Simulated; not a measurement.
# As2Fe2Li2, PBE: a self-consistent calculation at fixed positions

Program: an electronic-structure code (development build), plane waves with its own PAW datasets. The cell is strained, with displaced atoms. It was generated, and needn't be a real material.

## Input

Lengths are in Å, energies in eV and positions fractional. Keys for the starting density, mixing and convergence are left out.

```yaml
crystal:
  lattice:
    - [3.69752, 0.047636, -0.019771]
    - [0.047636, 3.702941, -0.025199]
    - [-0.033137, -0.042236, 6.114849]
  atoms:
    - { symbol: As, position: [0.223979, 0.219079, 0.258572] }
    - { symbol: As, position: [0.763868, 0.743666, 0.75575] }
    - { symbol: Fe, position: [0.727783, 0.296471, 0.994815] }
    - { symbol: Fe, position: [0.250479, 0.718535, 0.997816] }
    - { symbol: Li, position: [0.233559, 0.202123, 0.645754] }
    - { symbol: Li, position: [0.769997, 0.750274, 0.337883] }
kpoints:
  mp_grid: { grid: [5, 5, 3], shift: [0.5, 0.5, 0.5] }
magnetization:
  spin_polarized: false
scf:
  occupations: { method: fermi_dirac }
  lower_state_search: "off"
hamiltonian:
  pseudopotentials: { kind: paw }
  xc: pbe
basis:
  ecutwfc: 420
```

## Result

- Free energy: -19084.6320 eV per cell, -3180.7720 eV per atom (its zero depends on the PAW datasets)
- Energy extrapolated to zero smearing: -19084.5436 eV per cell
- Valence electrons: 68
- k-points at the start of the run: 38
- Spin: not polarised

Electrons near each atom are the smooth valence density's integral over a sphere (radii in Å: As 1.40, Fe 1.40, Li 1.40). The spheres may overlap, only waves up to 11 Å⁻¹ are summed, and the values aren't ionic charges.

| Atom | Electrons |
|---|---|
| As 1 | 14.32 |
| As 2 | 14.47 |
| Fe 3 | 16.10 |
| Fe 4 | 16.08 |
| Li 5 | 3.02 |
| Li 6 | 3.00 |

Long-wave Fourier components of the smooth valence density, as its integral over the cell times exp(-iG·r), in electrons:

| h k l | d, Å | Re | Im |
|---|---|---|---|
| 0 0 1 | 6.114 | 26.1 | 0.54 |
| 0 1 0 | 3.702 | -3.81 | 0.59 |
| 1 0 0 | 3.696 | 1.53 | -0.01 |
| 0 1 -1 | 3.186 | 11.1 | 3.45 |
| 1 0 -1 | 3.178 | 15.7 | 1.88 |
| 1 0 1 | 3.149 | -19.6 | 0.09 |
| 0 1 1 | 3.148 | -23.4 | -0.78 |
| 0 0 2 | 3.057 | 1.47 | 2.79 |
| 1 1 0 | 2.650 | -0.33 | -2.84 |
| 1 -1 0 | 2.583 | 1.77 | -4.28 |
| 1 1 -1 | 2.447 | 24.3 | 0.76 |
| 1 1 1 | 2.416 | 18.7 | 0.97 |
| 1 -1 1 | 2.381 | -19.4 | -2.48 |
| 1 -1 -1 | 2.377 | -21.4 | -1.30 |

This state isn't known to be the ground state.
